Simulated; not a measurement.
# Rb3Au3Sb, a composed functional: a self-consistent calculation at fixed positions

Program: an electronic-structure code (development build), plane waves with its own PAW datasets. The cell is a crystal's, with a point defect. It was generated, and needn't be a real material.

## Input

Lengths are in Å, energies in eV and positions fractional. Keys for the starting density, mixing and convergence are left out.

```yaml
crystal:
  lattice:
    - [3.272314, 5.657618, -0.009684]
    - [-3.247459, 5.643268, 0.043771]
    - [-3.315728, 1.898387, 7.258065]
  atoms:
    - { symbol: Rb, position: [0.508101, 0.994278, 0.507733] }
    - { symbol: Rb, position: [0.080586, 0.835682, 0.245515] }
    - { symbol: Rb, position: [0.925652, 0.159177, 0.755222] }
    - { symbol: Au, position: [0.508031, 0.482652, 0.012238] }
    - { symbol: Au, position: [0.00969, 0.489938, 0.011403] }
    - { symbol: Au, position: [0.503381, 0.005373, 0.995863] }
    - { symbol: Sb, position: [0.245777, 0.505083, 0.740483] }
kpoints:
  mp_grid: { grid: [2, 2, 2], shift: [0, 0, 0] }
magnetization:
  spin_polarized: false
scf:
  occupations: { method: fermi_dirac }
hamiltonian:
  pseudopotentials: { kind: paw }
  xc:
    exchange: pbe
    correlation: pbe
    exx: { coeff: 0.441, omega: 0.14 }
basis:
  ecutwfc: 420
```

## Result

The hybrid ran on the mesh above. Its free energy and density were then corrected to a 4×4×3 mesh, by adding the change that a PBE run showed between the two meshes.

- Free energy: -55771.7520 eV per cell, -7967.3931 eV per atom (its zero depends on the PAW datasets)
- Valence electrons: 99
- k-points at the start of the run: 8
- Spin: not polarised

Electrons near each atom are the smooth valence density's integral over a sphere (radii in Å: Rb 1.40, Au 1.40, Sb 1.40). The spheres may overlap, only waves up to 11 Å⁻¹ are summed, and the values aren't ionic charges.

| Atom | Electrons |
|---|---|
| Rb 1 | 7.44 |
| Rb 2 | 7.47 |
| Rb 3 | 7.47 |
| Au 4 | 17.74 |
| Au 5 | 17.74 |
| Au 6 | 17.77 |
| Sb 7 | 13.19 |

Long-wave Fourier components of the smooth valence density, as its integral over the cell times exp(-iG·r), in electrons:

| h k l | d, Å | Re | Im |
|---|---|---|---|
| 0 0 1 | 7.225 | 44.4 | 11.7 |
| 0 1 1 | 5.478 | -11.1 | -12.8 |
| 1 1 0 | 5.459 | -11.3 | 14.4 |
| 1 0 0 | 5.459 | -10.8 | -12.2 |
| 1 0 -1 | 5.039 | -15.3 | 0.90 |
| 1 1 1 | 5.023 | -14.8 | 0.04 |
| 0 1 0 | 4.965 | -14.8 | -2.44 |
| 0 1 2 | 3.940 | -3.13 | 2.73 |
| 1 1 -1 | 3.899 | -3.25 | 1.41 |
| 1 0 1 | 3.892 | -2.83 | 0.46 |
| 0 0 2 | 3.612 | 24.8 | -5.09 |
| 1 0 -2 | 3.460 | -25.3 | 10.4 |
| 1 1 2 | 3.450 | -24.8 | -8.48 |
| 0 1 -1 | 3.408 | -24.5 | 4.15 |

This state isn't known to be the ground state.
